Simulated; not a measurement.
# AsC, r2SCAN: a self-consistent calculation at fixed positions

Program: an electronic-structure code (development build), plane waves with its own PAW datasets. The cell is a known structure type with other elements put in, then strained and with its atoms displaced. It was generated, and needn't be a real material.

## Input

Lengths are in Å, energies in eV and positions fractional. Keys for the starting density, mixing and convergence are left out.

```yaml
crystal:
  lattice:
    - [0.000944, 2.426371, 2.430764]
    - [2.426644, -0.000295, 2.432002]
    - [2.42561, 2.426575, 0.00074]
  atoms:
    - { symbol: As, position: [0.461086, 0.502203, 0.507993] }
    - { symbol: C, position: [0.991425, 0.961687, 0.03032] }
kpoints:
  mp_grid: { grid: [6, 6, 6], shift: [0.0, 0.0, 0.0] }
magnetization:
  spin_polarized: false
scf:
  occupations: { method: fermi_dirac }
  lower_state_search: "off"
hamiltonian:
  pseudopotentials: { kind: paw }
  xc: r2scan
basis:
  ecutwfc: 500
```

## Result

- Free energy: -5112.5268 eV per cell, -2556.2634 eV per atom (its zero depends on the PAW datasets)
- Energy extrapolated to zero smearing: -5112.5134 eV per cell
- Valence electrons: 19
- k-points at the start of the run: 112
- Spin: not polarised

Electrons near each atom are the smooth valence density's integral over a sphere (radii in Å: As 1.40, C 1.06). The spheres may overlap, only waves up to 11 Å⁻¹ are summed, and the values aren't ionic charges.

| Atom | Electrons |
|---|---|
| As 1 | 13.78 |
| C 2 | 3.36 |

Long-wave Fourier components of the smooth valence density, as its integral over the cell times exp(-iG·r), in electrons:

| h k l | d, Å | Re | Im |
|---|---|---|---|
| 0 1 0 | 2.804 | -7.46 | 0.62 |
| 1 1 1 | 2.804 | -7.26 | -1.48 |
| 0 0 1 | 2.803 | -7.42 | 0.09 |
| 1 0 0 | 2.802 | -7.12 | -2.18 |
| 1 1 0 | 2.431 | 9.92 | 2.44 |
| 1 0 1 | 2.427 | 10.0 | 1.40 |
| 0 1 1 | 2.426 | 10.2 | -0.46 |
| 1 2 1 | 1.718 | 6.60 | 1.23 |
| 0 1 -1 | 1.718 | 6.65 | 0.49 |
| 2 1 1 | 1.717 | 6.16 | 2.60 |
| 1 0 -1 | 1.716 | 6.43 | 1.92 |
| 1 -1 0 | 1.716 | 6.49 | 1.43 |
| 1 1 2 | 1.716 | 6.64 | 0.73 |
| 1 2 0 | 1.466 | -4.57 | -0.88 |

This state isn't known to be the ground state.
